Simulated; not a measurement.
# N4S4Sr2C4Ge, a composed functional: a self-consistent calculation at fixed positions

Program: an electronic-structure code (development build), plane waves with its own PAW datasets. The cell is a crystal's, with a point defect. It was generated, and needn't be a real material.

## Input

Lengths are in Å, energies in eV and positions fractional. Keys for the starting density, mixing and convergence are left out.

```yaml
crystal:
  lattice:
    - [5.203957, 3.376476, -0.038908]
    - [5.247509, -3.441221, 0.013615]
    - [0.216718, 0.06371, -8.339452]
  atoms:
    - { symbol: "N", position: [0.721193, 0.162891, 0.448419] }
    - { symbol: "N", position: [0.84326, 0.272133, 0.050183] }
    - { symbol: "N", position: [0.268503, 0.839752, 0.551782] }
    - { symbol: "N", position: [0.182798, 0.721557, 0.957639] }
    - { symbol: S, position: [0.254521, 0.332224, 0.328077] }
    - { symbol: S, position: [0.64493, 0.770529, 0.174876] }
    - { symbol: S, position: [0.752477, 0.652688, 0.680572] }
    - { symbol: S, position: [0.353832, 0.24108, 0.823982] }
    - { symbol: Sr, position: [0.094487, 0.903262, 0.250482] }
    - { symbol: Sr, position: [0.900432, 0.08737, 0.747521] }
    - { symbol: C, position: [0.504639, 0.247112, 0.406974] }
    - { symbol: C, position: [0.758108, 0.481874, 0.111941] }
    - { symbol: C, position: [0.474695, 0.762842, 0.591] }
    - { symbol: C, position: [0.240875, 0.515671, 0.898479] }
    - { symbol: Ge, position: [0.364762, 0.520347, 0.523211] }
kpoints:
  mp_grid: { grid: [3, 3, 2], shift: [0.5, 0.5, 0.0] }
magnetization:
  spin_polarized: false
scf:
  occupations: { method: fermi_dirac, width: 0.0113 }
  lower_state_search: "off"
hamiltonian:
  pseudopotentials: { kind: paw }
  xc: { exchange: rpw86, correlation: pbe }
basis:
  ecutwfc: 420
```

## Result

- Free energy: -17725.5808 eV per cell, -1181.7054 eV per atom (its zero depends on the PAW datasets)
- Energy extrapolated to zero smearing: -17725.5808 eV per cell
- Valence electrons: 94
- k-points at the start of the run: 10
- Spin: not polarised

Electrons near each atom are the smooth valence density's integral over a sphere (radii in Å: N 1.02, S 1.32, Sr 1.40, C 1.06, Ge 1.40). The spheres may overlap, only waves up to 11 Å⁻¹ are summed, and the values aren't ionic charges.

| Atom | Electrons |
|---|---|
| N 1 | 5.11 |
| N 2 | 5.00 |
| N 3 | 5.41 |
| N 4 | 5.04 |
| S 5 | 5.87 |
| S 6 | 5.44 |
| S 7 | 5.42 |
| S 8 | 5.52 |
| Sr 9 | 7.97 |
| Sr 10 | 7.95 |
| C 11 | 4.82 |
| C 12 | 4.21 |
| C 13 | 4.69 |
| C 14 | 4.32 |
| Ge 15 | 13.82 |

Long-wave Fourier components of the smooth valence density, as its integral over the cell times exp(-iG·r), in electrons:

| h k l | d, Å | Re | Im |
|---|---|---|---|
| 0 0 1 | 8.338 | -13.5 | 1.67 |
| 0 1 0 | 5.743 | -6.68 | 1.57 |
| 1 0 0 | 5.675 | -4.81 | -9.72 |
| 1 1 0 | 5.223 | 22.4 | 8.42 |
| 1 0 1 | 4.755 | 16.5 | 7.46 |
| 0 1 1 | 4.736 | 2.95 | -3.03 |
| 0 1 -1 | 4.724 | 3.39 | 0.84 |
| 1 0 -1 | 4.631 | 14.7 | 9.82 |
| 1 1 1 | 4.484 | -10.0 | -6.53 |
| 1 1 -1 | 4.371 | -6.77 | -9.23 |
| 0 0 2 | 4.169 | 6.38 | -3.69 |
| 1 -1 0 | 3.408 | 4.55 | 8.66 |
| 1 0 2 | 3.406 | -2.35 | -7.59 |
| 0 1 2 | 3.378 | -2.39 | 3.78 |

This state isn't known to be the ground state.
